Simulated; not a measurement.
# Zn4Ir2O8, PBE: a self-consistent calculation at fixed positions

Program: an electronic-structure code (development build), plane waves with its own PAW datasets. The cell is a known structure type with other elements put in, then strained and with its atoms displaced. It was generated, and needn't be a real material.

## Input

Lengths are in Å, energies in eV and positions fractional. Keys for the starting density, mixing and convergence are left out.

```yaml
crystal:
  lattice:
    - [0.058563, 4.29698, 4.432298]
    - [4.318678, -0.012909, 4.50377]
    - [4.246857, 4.296631, 0.058912]
  atoms:
    - { symbol: Zn, position: [0.489664, 0.50285, 0.498611] }
    - { symbol: Zn, position: [0.998533, 0.513097, 0.494408] }
    - { symbol: Zn, position: [0.487392, 0.517126, 0.013997] }
    - { symbol: Zn, position: [0.483364, 0.012672, 0.51457] }
    - { symbol: Ir, position: [0.875715, 0.863265, 0.869296] }
    - { symbol: Ir, position: [0.126983, 0.127423, 0.123017] }
    - { symbol: O, position: [0.257807, 0.242343, 0.24171] }
    - { symbol: O, position: [0.243086, 0.76348, 0.74799] }
    - { symbol: O, position: [0.25299, 0.251725, 0.752614] }
    - { symbol: O, position: [0.754014, 0.2661, 0.747392] }
    - { symbol: O, position: [0.754852, 0.235035, 0.260387] }
    - { symbol: O, position: [0.760039, 0.749558, 0.745513] }
    - { symbol: O, position: [0.240007, 0.761176, 0.242166] }
    - { symbol: O, position: [0.757732, 0.743852, 0.245839] }
kpoints:
  mp_grid: { grid: [4, 4, 4], shift: [0.0, 0.5, 0.5] }
magnetization:
  spin_polarized: false
scf:
  occupations: { method: fermi_dirac }
  lower_state_search: "off"
hamiltonian:
  pseudopotentials: { kind: paw }
  xc: pbe
basis:
  ecutwfc: 420
```

## Result

- Free energy: -41674.7324 eV per cell, -2976.7666 eV per atom (its zero depends on the PAW datasets)
- Energy extrapolated to zero smearing: -41674.6140 eV per cell
- Valence electrons: 130
- k-points at the start of the run: 32
- Spin: not polarised

Electrons near each atom are the smooth valence density's integral over a sphere (radii in Å: Zn 1.40, Ir 1.40, O 0.95). The spheres may overlap, only waves up to 11 Å⁻¹ are summed, and the values aren't ionic charges.

| Atom | Electrons |
|---|---|
| Zn 1 | 11.28 |
| Zn 2 | 11.39 |
| Zn 3 | 11.36 |
| Zn 4 | 11.39 |
| Ir 5 | 16.80 |
| Ir 6 | 16.93 |
| O 7 | 5.71 |
| O 8 | 5.74 |
| O 9 | 5.76 |
| O 10 | 5.59 |
| O 11 | 5.72 |
| O 12 | 5.79 |
| O 13 | 5.75 |
| O 14 | 5.69 |

Long-wave Fourier components of the smooth valence density, as its integral over the cell times exp(-iG·r), in electrons:

| h k l | d, Å | Re | Im |
|---|---|---|---|
| 0 1 0 | 5.059 | -1.35 | 1.78 |
| 1 1 1 | 5.039 | 0.27 | -3.67 |
| 1 0 0 | 4.950 | -0.18 | -2.55 |
| 0 0 1 | 4.949 | -1.43 | 0.07 |
| 1 1 0 | 4.437 | -1.25 | 0.60 |
| 1 0 1 | 4.303 | -0.43 | -0.37 |
| 0 1 1 | 4.252 | -1.04 | 2.12 |
| 1 2 1 | 3.117 | -19.8 | -0.16 |
| 0 1 -1 | 3.093 | 19.8 | 0.09 |
| 2 1 1 | 3.085 | -20.0 | 0.11 |
| 1 -1 0 | 3.029 | 19.5 | -2.90 |
| 1 0 -1 | 3.025 | 19.5 | -0.65 |
| 1 1 2 | 3.020 | -19.6 | -0.44 |
| 1 2 0 | 2.683 | -28.9 | -0.55 |

This state isn't known to be the ground state.
